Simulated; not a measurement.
# Ru4Th2, a composed functional: a self-consistent calculation at fixed positions

Program: an electronic-structure code (development build), plane waves with its own PAW datasets. The cell is a crystal's, with a point defect. It was generated, and needn't be a real material.

## Input

Lengths are in Å, energies in eV and positions fractional. Keys for the starting density, mixing and convergence are left out.

```yaml
crystal:
  lattice:
    - [0.055755, 4.323991, 4.353658]
    - [4.161263, 0.151124, 4.258289]
    - [4.184559, 4.251919, 0.127827]
  atoms:
    - { symbol: Ru, position: [0.008658, 0.002631, 0.988709] }
    - { symbol: Th, position: [0.246036, 0.234179, 0.269477] }
    - { symbol: Th, position: [0.627875, 0.641947, 0.630628] }
    - { symbol: Ru, position: [0.134469, 0.638435, 0.601777] }
    - { symbol: Ru, position: [0.630442, 0.653006, 0.104553] }
    - { symbol: Ru, position: [0.641639, 0.143914, 0.610789] }
kpoints:
  mp_grid: { grid: [4, 4, 4], shift: [0.0, 0.5, 0.0] }
magnetization:
  spin_polarized: false
scf:
  occupations: { method: gaussian, width: 0.1664 }
  lower_state_search: "off"
hamiltonian:
  pseudopotentials: { kind: paw }
  xc: { exchange: { pbe: 0.45, b88: 0.55 }, correlation: pbe }
basis:
  ecutwfc: 420
```

## Result

- Free energy: -50070.6230 eV per cell, -8345.1038 eV per atom (its zero depends on the PAW datasets)
- Energy extrapolated to zero smearing: -50070.5248 eV per cell
- Valence electrons: 88
- k-points at the start of the run: 32
- Spin: not polarised

Electrons near each atom are the smooth valence density's integral over a sphere (radii in Å: Ru 1.40, Th 1.40). The spheres may overlap, only waves up to 11 Å⁻¹ are summed, and the values aren't ionic charges.

| Atom | Electrons |
|---|---|
| Ru 1 | 14.57 |
| Th 2 | 8.43 |
| Th 3 | 8.67 |
| Ru 4 | 14.80 |
| Ru 5 | 14.84 |
| Ru 6 | 14.85 |

Long-wave Fourier components of the smooth valence density, as its integral over the cell times exp(-iG·r), in electrons:

| h k l | d, Å | Re | Im |
|---|---|---|---|
| 1 1 1 | 4.976 | -10.5 | -13.8 |
| 1 0 0 | 4.888 | -0.46 | 7.22 |
| 0 0 1 | 4.781 | -3.10 | 7.24 |
| 0 1 0 | 4.745 | 1.33 | 8.64 |
| 1 1 0 | 4.237 | 6.98 | 3.92 |
| 1 0 1 | 4.207 | 3.13 | 6.50 |
| 0 1 1 | 4.144 | 6.65 | 6.66 |
| 2 1 1 | 3.067 | 19.3 | -2.56 |
| 1 1 2 | 2.980 | 19.0 | 1.54 |
| 1 2 1 | 2.973 | 19.1 | 0.46 |
| 1 0 -1 | 2.953 | 7.29 | 1.08 |
| 1 -1 0 | 2.925 | 7.00 | 0.65 |
| 0 1 -1 | 2.910 | 7.30 | 2.34 |
| 2 2 1 | 2.596 | 14.3 | -12.3 |

This state isn't known to be the ground state.
